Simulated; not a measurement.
# YGe2Pd2, RPBE: a self-consistent calculation at fixed positions

Program: an electronic-structure code (development build), plane waves with its own PAW datasets. The cell is a known structure type with other elements put in, at an estimated volume. It was generated, and needn't be a real material.

## Input

Lengths are in Å, energies in eV and positions fractional. Keys for the starting density, mixing and convergence are left out.

```yaml
crystal:
  lattice:
    - [0.0, 4.28783, 0.0]
    - [4.28783, 0.0, 0.0]
    - [2.143915, 2.143915, -5.004854]
  atoms:
    - { symbol: "Y", position: [0.0, 0.0, 0.0] }
    - { symbol: Ge, position: [0.375, 0.375, 0.25] }
    - { symbol: Ge, position: [0.625, 0.625, 0.75] }
    - { symbol: Pd, position: [0.75, 0.25, 0.5] }
    - { symbol: Pd, position: [0.25, 0.75, 0.5] }
kpoints:
  mp_grid: { grid: [5, 5, 4], shift: [0.5, 0.5, 0.0] }
magnetization:
  spin_polarized: false
scf:
  occupations: { method: fermi_dirac, width: 0.0966 }
  lower_state_search: "off"
hamiltonian:
  pseudopotentials: { kind: paw }
  xc: rpbe
basis:
  ecutwfc: 420
```

## Result

- Free energy: -26421.8695 eV per cell, -5284.3739 eV per atom (its zero depends on the PAW datasets)
- Energy extrapolated to zero smearing: -26421.8286 eV per cell
- Valence electrons: 75
- k-points at the start of the run: 33
- Spin: not polarised

Electrons near each atom are the smooth valence density's integral over a sphere (radii in Å: Y 1.40, Ge 1.40, Pd 1.40). The spheres may overlap, only waves up to 11 Å⁻¹ are summed, and the values aren't ionic charges.

| Atom | Electrons |
|---|---|
| Y 1 | 8.74 |
| Ge 2 | 13.27 |
| Ge 3 | 13.27 |
| Pd 4 | 17.56 |
| Pd 5 | 17.56 |

Long-wave Fourier components of the smooth valence density, as its integral over the cell times exp(-iG·r), in electrons:

| h k l | d, Å | Re | Im |
|---|---|---|---|
| 0 0 1 | 5.005 | -22.5 | 0.00 |
| 0 1 0 | 3.941 | -8.85 | 0.00 |
| 0 1 1 | 3.941 | -8.85 | 0.00 |
| 1 0 0 | 3.941 | -8.85 | 0.00 |
| 1 0 1 | 3.941 | -8.85 | 0.00 |
| 1 1 1 | 3.032 | 1.12 | 0.00 |
| 1 -1 0 | 3.032 | 1.12 | 0.00 |
| 0 1 2 | 2.633 | 17.0 | 0.00 |
| 0 1 -1 | 2.633 | 17.0 | 0.00 |
| 1 0 2 | 2.633 | 17.0 | 0.00 |
| 1 0 -1 | 2.633 | 17.0 | 0.00 |
| 1 1 0 | 2.593 | 24.8 | 0.00 |
| 1 1 2 | 2.593 | 24.7 | 0.00 |
| 1 -1 1 | 2.593 | 24.8 | 0.00 |

This state isn't known to be the ground state.
